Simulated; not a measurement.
# Te4Sc4, PBE: a self-consistent calculation at fixed positions

Program: an electronic-structure code (development build), plane waves with its own PAW datasets. The cell is a slab in vacuum. It was generated, and needn't be a real material.

## Input

Lengths are in Å, energies in eV and positions fractional. Keys for the starting density, mixing and convergence are left out.

```yaml
crystal:
  lattice:
    - [4.216759, 0.0, 0.0]
    - [-2.190059, 3.403431, 0.0]
    - [0.0, 0.0, 22.606585]
  atoms:
    - { symbol: Te, position: [0.392687, 0.627223, 0.334633] }
    - { symbol: Te, position: [0.689617, 0.386497, 0.032868] }
    - { symbol: Te, position: [0.020131, 0.035866, 0.189908] }
    - { symbol: Te, position: [0.072173, 0.951466, 0.487905] }
    - { symbol: Sc, position: [0.311349, 0.55159, 0.557815] }
    - { symbol: Sc, position: [0.734118, 0.354234, 0.260582] }
    - { symbol: Sc, position: [0.332778, 0.676753, 0.11128] }
    - { symbol: Sc, position: [0.722949, 0.375525, 0.426833] }
kpoints:
  mp_grid: { grid: [5, 5, 1], shift: [0.5, 0.5, 0.0] }
magnetization:
  spin_polarized: false
scf:
  occupations: { method: fermi_dirac }
  lower_state_search: "off"
hamiltonian:
  pseudopotentials: { kind: paw }
  xc: pbe
basis:
  ecutwfc: 420
```

## Result

- Free energy: -36468.7946 eV per cell, -4558.5993 eV per atom (its zero depends on the PAW datasets)
- Energy extrapolated to zero smearing: -36468.6895 eV per cell
- Valence electrons: 108
- k-points at the start of the run: 13
- Spin: not polarised

Electrons near each atom are the smooth valence density's integral over a sphere (radii in Å: Te 1.40, Sc 1.40). The spheres may overlap, only waves up to 11 Å⁻¹ are summed, and the values aren't ionic charges.

| Atom | Electrons |
|---|---|
| Te 1 | 14.25 |
| Te 2 | 14.11 |
| Te 3 | 14.36 |
| Te 4 | 14.51 |
| Sc 5 | 9.50 |
| Sc 6 | 9.64 |
| Sc 7 | 9.48 |
| Sc 8 | 9.77 |

Long-wave Fourier components of the smooth valence density, as its integral over the cell times exp(-iG·r), in electrons:

| h k l | d, Å | Re | Im |
|---|---|---|---|
| 0 0 1 | 22.607 | -14.7 | -51.6 |
| 0 0 2 | 11.303 | 16.2 | -8.40 |
| 0 0 3 | 7.535 | -10.3 | -5.75 |
| 0 0 4 | 5.652 | 14.8 | -9.68 |
| 0 0 5 | 4.521 | -2.25 | -3.53 |
| 0 0 6 | 3.768 | 10.2 | -8.92 |
| 1 -1 0 | 3.623 | 3.17 | -3.71 |
| 1 -1 1 | 3.577 | -5.85 | -5.02 |
| 1 -1 -1 | 3.577 | -8.64 | -3.06 |
| 1 0 0 | 3.546 | -0.16 | -1.25 |
| 1 0 1 | 3.503 | -1.16 | 11.8 |
| 1 0 -1 | 3.503 | -7.60 | 11.8 |
| 1 -1 2 | 3.450 | 2.66 | -18.7 |
| 1 -1 -2 | 3.450 | -5.60 | -10.6 |

This state isn't known to be the ground state.
